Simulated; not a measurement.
# Se3SbY4I4, a composed functional: a self-consistent calculation at fixed positions

Program: an electronic-structure code (development build), plane waves with its own PAW datasets. The cell is a crystal's, with a point defect. It was generated, and needn't be a real material.

## Input

Lengths are in Å, energies in eV and positions fractional. Keys for the starting density, mixing and convergence are left out.

```yaml
crystal:
  lattice:
    - [11.576873, -0.04649, -0.148107]
    - [-0.029615, 7.275875, 0.005331]
    - [-0.060964, 0.003445, 4.721975]
  atoms:
    - { symbol: Se, position: [0.41132, 0.220103, 0.233971] }
    - { symbol: Se, position: [0.575785, 0.767412, 0.71368] }
    - { symbol: Sb, position: [0.919887, 0.263555, 0.248] }
    - { symbol: Se, position: [0.087641, 0.751637, 0.704739] }
    - { symbol: "Y", position: [0.156804, 0.073999, 0.250301] }
    - { symbol: "Y", position: [0.840245, 0.976089, 0.773009] }
    - { symbol: "Y", position: [0.667421, 0.464582, 0.221852] }
    - { symbol: "Y", position: [0.337544, 0.534463, 0.742138] }
    - { symbol: I, position: [0.474862, 0.09299, 0.760338] }
    - { symbol: I, position: [0.532735, 0.91277, 0.247181] }
    - { symbol: I, position: [0.960515, 0.384979, 0.75216] }
    - { symbol: I, position: [0.037616, 0.584801, 0.28222] }
kpoints:
  mp_grid: { grid: [2, 3, 4], shift: [0.0, 0.0, 0.0] }
magnetization:
  spin_polarized: false
scf:
  occupations: { method: fermi_dirac }
  lower_state_search: "off"
hamiltonian:
  pseudopotentials: { kind: paw }
  xc: { exchange: r2scan, correlation: pbesol }
basis:
  ecutwfc: 500
```

## Result

- Free energy: -68567.3941 eV per cell, -5713.9495 eV per atom (its zero depends on the PAW datasets)
- Energy extrapolated to zero smearing: -68567.2132 eV per cell
- Valence electrons: 175
- k-points at the start of the run: 14
- Spin: not polarised

Electrons near each atom are the smooth valence density's integral over a sphere (radii in Å: Se 1.40, Sb 1.40, Y 1.40, I 1.40). The spheres may overlap, only waves up to 11 Å⁻¹ are summed, and the values aren't ionic charges.

| Atom | Electrons |
|---|---|
| Se 1 | 15.23 |
| Se 2 | 15.25 |
| Sb 3 | 13.52 |
| Se 4 | 15.20 |
| Y 5 | 8.65 |
| Y 6 | 8.65 |
| Y 7 | 8.59 |
| Y 8 | 8.58 |
| I 9 | 15.34 |
| I 10 | 15.35 |
| I 11 | 15.45 |
| I 12 | 15.37 |

Long-wave Fourier components of the smooth valence density, as its integral over the cell times exp(-iG·r), in electrons:

| h k l | d, Å | Re | Im |
|---|---|---|---|
| 1 0 0 | 11.574 | -0.79 | -1.07 |
| 0 1 0 | 7.276 | 3.97 | -4.11 |
| 1 -1 0 | 6.182 | -34.3 | 3.10 |
| 1 1 0 | 6.137 | -34.5 | -2.64 |
| 2 0 0 | 5.787 | 65.2 | -1.62 |
| 0 0 1 | 4.721 | -4.69 | 1.07 |
| 2 -1 0 | 4.547 | -44.9 | -0.69 |
| 2 1 0 | 4.511 | 54.2 | 0.30 |
| 1 0 -1 | 4.411 | -2.97 | 2.69 |
| 1 0 1 | 4.332 | -6.56 | 2.98 |
| 0 1 1 | 3.963 | -24.0 | -8.16 |
| 0 1 -1 | 3.958 | 29.7 | -10.9 |
| 3 0 0 | 3.858 | -3.30 | -1.15 |
| 1 -1 -1 | 3.779 | 19.7 | 0.18 |

This state isn't known to be the ground state.
